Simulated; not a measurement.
# O10Ru3Sr2, a composed functional: a self-consistent calculation at fixed positions

Program: an electronic-structure code (development build), plane waves with its own PAW datasets. The cell is a crystal's, with a point defect. It was generated, and needn't be a real material.

## Input

Lengths are in Å, energies in eV and positions fractional. Keys for the starting density, mixing and convergence are left out.

```yaml
crystal:
  lattice:
    - [-0.05725, 5.614362, 0.069797]
    - [5.615127, -2.862984, -0.050361]
    - [1.749167, -0.094382, -6.495365]
  atoms:
    - { symbol: O, position: [0.983265, 0.993979, 0.018064] }
    - { symbol: Ru, position: [0.216797, 0.000425, 0.473503] }
    - { symbol: Ru, position: [0.810085, 0.043469, 0.526404] }
    - { symbol: Sr, position: [0.688988, 0.369339, 0.849307] }
    - { symbol: Sr, position: [0.376801, 0.673395, 0.159593] }
    - { symbol: O, position: [0.241377, 0.97571, 0.798857] }
    - { symbol: O, position: [0.236172, 0.026251, 0.171886] }
    - { symbol: O, position: [0.784503, 0.030654, 0.213935] }
    - { symbol: O, position: [0.701541, 0.940335, 0.834284] }
    - { symbol: Ru, position: [0.160867, 0.352147, 0.88631] }
    - { symbol: O, position: [0.773036, 0.622524, 0.104967] }
    - { symbol: O, position: [0.409564, 0.772972, 0.52615] }
    - { symbol: O, position: [0.61988, 0.24546, 0.470934] }
    - { symbol: O, position: [0.876848, 0.74463, 0.512275] }
    - { symbol: O, position: [0.163781, 0.308181, 0.439819] }
kpoints:
  mp_grid: { grid: [4, 4, 3], shift: [0.5, 0.5, 0.5] }
magnetization:
  spin_polarized: false
scf:
  occupations: { method: fermi_dirac }
  lower_state_search: "off"
hamiltonian:
  pseudopotentials: { kind: paw }
  xc:
    exchange: { pbe: { weight: 1.0, kappa: 0.633, mu: 0.2229 } }
    correlation: lda
basis:
  ecutwfc: 420
```

## Result

- Free energy: -30679.7584 eV per cell, -2045.3172 eV per atom (its zero depends on the PAW datasets)
- Energy extrapolated to zero smearing: -30679.4969 eV per cell
- Valence electrons: 128
- k-points at the start of the run: 24
- Spin: not polarised

Electrons near each atom are the smooth valence density's integral over a sphere (radii in Å: O 0.95, Ru 1.40, Sr 1.40). The spheres may overlap, only waves up to 11 Å⁻¹ are summed, and the values aren't ionic charges.

| Atom | Electrons |
|---|---|
| O 1 | 5.38 |
| Ru 2 | 15.65 |
| Ru 3 | 15.54 |
| Sr 4 | 8.12 |
| Sr 5 | 8.13 |
| O 6 | 5.44 |
| O 7 | 5.54 |
| O 8 | 5.49 |
| O 9 | 5.50 |
| Ru 10 | 14.96 |
| O 11 | 5.41 |
| O 12 | 5.55 |
| O 13 | 5.58 |
| O 14 | 5.66 |
| O 15 | 5.67 |

Long-wave Fourier components of the smooth valence density, as its integral over the cell times exp(-iG·r), in electrons:

| h k l | d, Å | Re | Im |
|---|---|---|---|
| 0 0 1 | 6.489 | -11.4 | 2.84 |
| 0 1 0 | 5.390 | 30.9 | -7.83 |
| 1 -1 0 | 5.005 | 13.0 | 9.34 |
| 1 0 0 | 4.952 | 10.9 | -4.43 |
| 0 1 1 | 4.813 | -13.2 | -4.84 |
| 1 -1 -1 | 4.270 | 7.83 | 7.50 |
| 1 0 1 | 4.139 | -0.58 | 0.11 |
| 1 0 -1 | 3.761 | 3.09 | -3.81 |
| 1 -1 1 | 3.714 | 2.88 | 1.89 |
| 0 1 -1 | 3.697 | -28.8 | 2.49 |
| 0 0 2 | 3.244 | 26.1 | 8.52 |
| 0 1 2 | 3.172 | 31.5 | -7.60 |
| 1 -2 -1 | 3.046 | 2.71 | 4.16 |
| 1 -2 0 | 3.044 | 0.06 | -2.44 |

This state isn't known to be the ground state.
